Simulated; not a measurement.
# Cl2O2I2, a composed functional: a self-consistent calculation at fixed positions

Program: an electronic-structure code (development build), plane waves with its own PAW datasets. The cell is a known structure type with other elements put in, at an estimated volume. It was generated, and needn't be a real material.

## Input

Lengths are in Å, energies in eV and positions fractional. Keys for the starting density, mixing and convergence are left out.

```yaml
crystal:
  lattice:
    - [4.257373, 0.0, 0.0]
    - [0.0, 4.257373, 0.0]
    - [0.0, 0.0, 7.216247]
  atoms:
    - { symbol: Cl, position: [0.0, 0.5, 0.635] }
    - { symbol: Cl, position: [0.5, 0.0, 0.365] }
    - { symbol: O, position: [0.0, 0.0, 0.0] }
    - { symbol: O, position: [0.5, 0.5, 0.0] }
    - { symbol: I, position: [0.0, 0.5, 0.18] }
    - { symbol: I, position: [0.5, 0.0, 0.82] }
kpoints:
  mp_grid: { grid: [4, 4, 3], shift: [0.0, 0.0, 0.5] }
magnetization:
  spin_polarized: false
scf:
  occupations: { method: fermi_dirac }
  lower_state_search: "off"
hamiltonian:
  pseudopotentials: { kind: paw }
  xc: { exchange: rpw86, correlation: vwn5 }
basis:
  ecutwfc: 420
```

## Result

- Free energy: -18635.0791 eV per cell, -3105.8465 eV per atom (its zero depends on the PAW datasets)
- Energy extrapolated to zero smearing: -18634.9814 eV per cell
- Valence electrons: 60
- k-points at the start of the run: 12
- Spin: not polarised

Electrons near each atom are the smooth valence density's integral over a sphere (radii in Å: Cl 1.28, O 0.95, I 1.40). The spheres may overlap, only waves up to 11 Å⁻¹ are summed, and the values aren't ionic charges.

| Atom | Electrons |
|---|---|
| Cl 1 | 6.10 |
| Cl 2 | 6.10 |
| O 3 | 5.41 |
| O 4 | 5.41 |
| I 5 | 14.65 |
| I 6 | 14.65 |

Long-wave Fourier components of the smooth valence density, as its integral over the cell times exp(-iG·r), in electrons:

| h k l | d, Å | Re | Im |
|---|---|---|---|
| 0 0 1 | 7.216 | 16.0 | 0.00 |
| 0 1 1 | 3.667 | 0.00 | 14.1 |
| 0 1 -1 | 3.667 | 0.00 | -14.1 |
| 1 0 1 | 3.667 | 0.00 | -14.1 |
| 1 0 -1 | 3.667 | 0.00 | 14.1 |
| 0 0 2 | 3.608 | -5.85 | 0.00 |
| 1 1 0 | 3.010 | -18.3 | 0.00 |
| 1 -1 0 | 3.010 | -18.3 | 0.00 |
| 1 1 1 | 2.778 | 4.52 | 0.00 |
| 1 1 -1 | 2.778 | 4.52 | 0.00 |
| 1 -1 1 | 2.778 | 4.52 | 0.00 |
| 1 -1 -1 | 2.778 | 4.52 | 0.00 |
| 0 1 2 | 2.753 | 0.00 | 20.4 |
| 0 1 -2 | 2.753 | 0.00 | -20.4 |

This state isn't known to be the ground state.
